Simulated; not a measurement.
# Ba2LaNbO6, PBE: a self-consistent calculation at fixed positions

Program: an electronic-structure code (development build), plane waves with its own PAW datasets. The cell is disordered. It was generated, and needn't be a real material.

## Input

Lengths are in Å, energies in eV and positions fractional. Keys for the starting density, mixing and convergence are left out.

```yaml
crystal:
  lattice:
    - [4.732019, 0.984076, 0.452691]
    - [-0.141025, 6.196878, -0.107346]
    - [-0.801017, 1.078105, 5.361187]
  atoms:
    - { symbol: Ba, position: [0.82966, 0.08201, 0.229944] }
    - { symbol: Ba, position: [0.632012, 0.405364, 0.669442] }
    - { symbol: La, position: [0.232604, 0.474115, 0.154728] }
    - { symbol: Nb, position: [0.034525, 0.892111, 0.768299] }
    - { symbol: O, position: [0.765105, 0.72856, 0.080168] }
    - { symbol: O, position: [0.412986, 0.054703, 0.733442] }
    - { symbol: O, position: [0.105544, 0.521458, 0.70243] }
    - { symbol: O, position: [0.604131, 0.82391, 0.54544] }
    - { symbol: O, position: [0.361472, 0.096399, 0.428058] }
    - { symbol: O, position: [0.127012, 0.258875, 0.560738] }
kpoints:
  mp_grid: { grid: [4, 3, 4], shift: [0.5, 0.0, 0.0] }
magnetization:
  spin_polarized: false
scf:
  occupations: { method: fermi_dirac }
  lower_state_search: "off"
hamiltonian:
  pseudopotentials: { kind: paw }
  xc: pbe
basis:
  ecutwfc: 420
```

## Result

- Free energy: -26095.9178 eV per cell, -2609.5918 eV per atom (its zero depends on the PAW datasets)
- Energy extrapolated to zero smearing: -26095.8061 eV per cell
- Valence electrons: 80
- k-points at the start of the run: 24
- Spin: not polarised

Electrons near each atom are the smooth valence density's integral over a sphere (radii in Å: Ba 1.40, La 1.40, Nb 1.40, O 0.95). The spheres may overlap, only waves up to 11 Å⁻¹ are summed, and the values aren't ionic charges.

| Atom | Electrons |
|---|---|
| Ba 1 | 7.59 |
| Ba 2 | 7.56 |
| La 3 | 8.34 |
| Nb 4 | 11.13 |
| O 5 | 5.50 |
| O 6 | 5.52 |
| O 7 | 5.58 |
| O 8 | 5.49 |
| O 9 | 5.58 |
| O 10 | 5.61 |

Long-wave Fourier components of the smooth valence density, as its integral over the cell times exp(-iG·r), in electrons:

| h k l | d, Å | Re | Im |
|---|---|---|---|
| 0 1 0 | 5.992 | 6.29 | -1.37 |
| 0 0 1 | 5.429 | -9.54 | 12.4 |
| 1 0 0 | 4.771 | 5.30 | -4.12 |
| 0 1 1 | 4.459 | -8.89 | 11.0 |
| 1 1 0 | 4.120 | -11.2 | 7.06 |
| 0 1 -1 | 3.695 | -1.74 | 6.28 |
| 1 0 -1 | 3.667 | 1.08 | 1.32 |
| 1 0 1 | 3.506 | 10.9 | 7.88 |
| 1 -1 0 | 3.437 | 6.88 | 0.29 |
| 1 1 1 | 3.433 | 9.50 | 10.8 |
| 1 1 -1 | 3.150 | 5.28 | 6.40 |
| 1 -1 -1 | 3.107 | -9.63 | 1.75 |
| 0 2 0 | 2.996 | 5.97 | 2.87 |
| 0 2 1 | 2.858 | -8.28 | 3.20 |

This state isn't known to be the ground state.
